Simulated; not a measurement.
# Ag2SnLi, PBE: a self-consistent calculation at fixed positions

Program: an electronic-structure code (development build), plane waves with its own PAW datasets. The cell is strained, with displaced atoms. It was generated, and needn't be a real material.

## Input

Lengths are in Å, energies in eV and positions fractional. Keys for the starting density, mixing and convergence are left out.

```yaml
crystal:
  lattice:
    - [-0.001297, 3.269948, 3.262498]
    - [3.253635, 0.009221, 3.25198]
    - [3.252155, 3.25795, 0.010701]
  atoms:
    - { symbol: Ag, position: [0.244891, 0.266948, 0.253485] }
    - { symbol: Ag, position: [0.78314, 0.725219, 0.731023] }
    - { symbol: Sn, position: [0.49557, 0.481011, 0.536603] }
    - { symbol: Li, position: [0.96262, 0.029274, 0.069387] }
kpoints:
  mp_grid: { grid: [5, 5, 5], shift: [0.0, 0.0, 0.5] }
magnetization:
  spin_polarized: false
scf:
  occupations: { method: fermi_dirac }
  lower_state_search: "off"
hamiltonian:
  pseudopotentials: { kind: paw }
  xc: pbe
basis:
  ecutwfc: 420
```

## Result

- Free energy: -21410.6003 eV per cell, -5352.6501 eV per atom (its zero depends on the PAW datasets)
- Energy extrapolated to zero smearing: -21410.5880 eV per cell
- Valence electrons: 55
- k-points at the start of the run: 63
- Spin: not polarised

Electrons near each atom are the smooth valence density's integral over a sphere (radii in Å: Ag 1.40, Sn 1.40, Li 1.40). The spheres may overlap, only waves up to 11 Å⁻¹ are summed, and the values aren't ionic charges.

| Atom | Electrons |
|---|---|
| Ag 1 | 18.16 |
| Ag 2 | 18.17 |
| Sn 3 | 12.39 |
| Li 4 | 2.87 |

Long-wave Fourier components of the smooth valence density, as the integral over the cell of the density times exp(-iG·r), in electrons:

| h k l | d, Å | Re | Im |
|---|---|---|---|
| 1 0 0 | 3.768 | -4.15 | -0.07 |
| 1 1 1 | 3.766 | -5.32 | -0.04 |
| 0 1 0 | 3.751 | -11.3 | -1.63 |
| 0 0 1 | 3.749 | -9.53 | 1.19 |
| 1 0 1 | 3.259 | -16.2 | -1.11 |
| 0 1 1 | 3.253 | -15.8 | -4.05 |
| 1 1 0 | 3.252 | -16.1 | 3.08 |
| 2 1 1 | 2.310 | 27.5 | -2.62 |
| 1 -1 0 | 2.304 | 26.7 | -2.08 |
| 1 1 2 | 2.302 | 26.5 | -2.39 |
| 1 2 1 | 2.300 | 26.9 | -0.44 |
| 1 0 -1 | 2.300 | 26.4 | -0.10 |
| 0 1 -1 | 2.295 | 27.0 | 2.02 |
| 2 0 1 | 1.969 | -6.27 | 1.29 |

This state isn't known to be the ground state.
